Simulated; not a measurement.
# SrO, PBE: a self-consistent calculation at fixed positions

Program: an electronic-structure code (development build), plane waves with its own PAW datasets. The cell is a known structure type with other elements put in, at an estimated volume. It was generated, and needn't be a real material.

## Input

Lengths are in Å, energies in eV and positions fractional. Keys for the starting density, mixing and convergence are left out.

```yaml
crystal:
  lattice:
    - [0.0, 2.530243, 2.530243]
    - [2.530243, 0.0, 2.530243]
    - [2.530243, 2.530243, 0.0]
  atoms:
    - { symbol: Sr, position: [0.0, 0.0, 0.0] }
    - { symbol: O, position: [0.5, 0.5, 0.5] }
kpoints:
  mp_grid: { grid: [6, 6, 6], shift: [0.0, 0.0, 0.0] }
magnetization:
  spin_polarized: false
scf:
  occupations: { method: fermi_dirac }
  lower_state_search: "off"
hamiltonian:
  pseudopotentials: { kind: paw }
  xc: pbe
basis:
  ecutwfc: 420
```

## Result

- Free energy: -4114.5674 eV per cell, -2057.2837 eV per atom (its zero depends on the PAW datasets)
- Energy extrapolated to zero smearing: -4114.5674 eV per cell
- Valence electrons: 16
- k-points at the start of the run: 16
- Spin: not polarised

Electrons near each atom are the smooth valence density's integral over a sphere (radii in Å: Sr 1.40, O 0.95). The spheres may overlap, only waves up to 11 Å⁻¹ are summed, and the values aren't ionic charges.

| Atom | Electrons |
|---|---|
| Sr 1 | 8.20 |
| O 2 | 5.66 |

Long-wave Fourier components of the smooth valence density, as its integral over the cell times exp(-iG·r), in electrons:

| h k l | d, Å | Re | Im |
|---|---|---|---|
| 0 1 1 | 2.530 | 7.78 | 0.00 |
| 1 0 1 | 2.530 | 7.78 | 0.00 |
| 1 1 0 | 2.530 | 7.78 | 0.00 |
| 0 1 -1 | 1.789 | 4.14 | 0.00 |
| 1 0 -1 | 1.789 | 4.14 | 0.00 |
| 1 1 2 | 1.789 | 4.14 | 0.00 |
| 1 2 1 | 1.789 | 4.14 | 0.00 |
| 1 -1 0 | 1.789 | 4.14 | 0.00 |
| 2 1 1 | 1.789 | 4.14 | 0.00 |
| 0 1 2 | 1.526 | -0.95 | 0.00 |
| 0 2 1 | 1.526 | -0.95 | 0.00 |
| 1 0 2 | 1.526 | -0.95 | 0.00 |
| 1 1 -1 | 1.526 | -0.95 | 0.00 |
| 1 2 0 | 1.526 | -0.95 | 0.00 |

This state isn't known to be the ground state.
